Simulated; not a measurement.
# Cr, r2SCAN: a self-consistent calculation at fixed positions

Program: an electronic-structure code (development build), plane waves with its own PAW datasets. The system is an isolated atom, molecule or cluster in a periodic box.

## Input

Lengths are in Å, energies in eV and positions fractional. Keys for the starting density, mixing and convergence are left out.

```yaml
crystal:
  lattice:
    - [9.098595, 0.0, 0.0]
    - [0.0, 9.55959, 0.0]
    - [0.0, 0.0, 9.301251]
  atoms:
    - { symbol: Cr, position: [0.5, 0.5, 0.5], spin: 6.0 }
kpoints:
  mp_grid: { grid: [1, 1, 1], shift: [0.0, 0.0, 0.0] }
magnetization:
  spin_polarized: true
scf:
  occupations: { method: fermi_dirac }
hamiltonian:
  pseudopotentials: { kind: paw }
  xc: r2scan
basis:
  ecutwfc: 500
```

## Result

- Free energy: -3379.2371 eV per cell, -3379.2371 eV per atom (its zero depends on the PAW datasets)
- Energy extrapolated to zero smearing: -3379.2371 eV per cell
- Valence electrons: 14
- k-points at the start of the run: 1
- Spin: collinear
- Total spin moment of the cell: about 6.0 μB

Electrons near each atom are the smooth valence density's integral over a sphere (radii in Å: Cr 1.40). The spheres may overlap, only waves up to 11 Å⁻¹ are summed, and the values aren't ionic charges. The spin moments are the program's own, from other spheres that don't overlap.

| Atom | Electrons | Spin moment, μB |
|---|---|---|
| Cr 1 | 12.80 | 5.99 |

Long-wave Fourier components of the smooth valence density, as its integral over the cell times exp(-iG·r), in electrons:

| h k l | d, Å | Re | Im |
|---|---|---|---|
| 0 1 0 | 9.560 | -13.3 | 0.00 |
| 0 0 1 | 9.301 | -13.3 | 0.00 |
| 1 0 0 | 9.099 | -13.3 | 0.00 |
| 0 1 1 | 6.666 | 12.7 | 0.00 |
| 0 1 -1 | 6.666 | 12.7 | 0.00 |
| 1 1 0 | 6.591 | 12.7 | 0.00 |
| 1 -1 0 | 6.591 | 12.7 | 0.00 |
| 1 0 1 | 6.504 | 12.6 | 0.00 |
| 1 0 -1 | 6.504 | 12.6 | 0.00 |
| 1 1 1 | 5.378 | -12.1 | 0.00 |
| 1 1 -1 | 5.378 | -12.1 | 0.00 |
| 1 -1 1 | 5.378 | -12.1 | 0.00 |
| 1 -1 -1 | 5.378 | -12.1 | 0.00 |
| 0 2 0 | 4.780 | 11.7 | 0.00 |

This state isn't known to be the ground state.
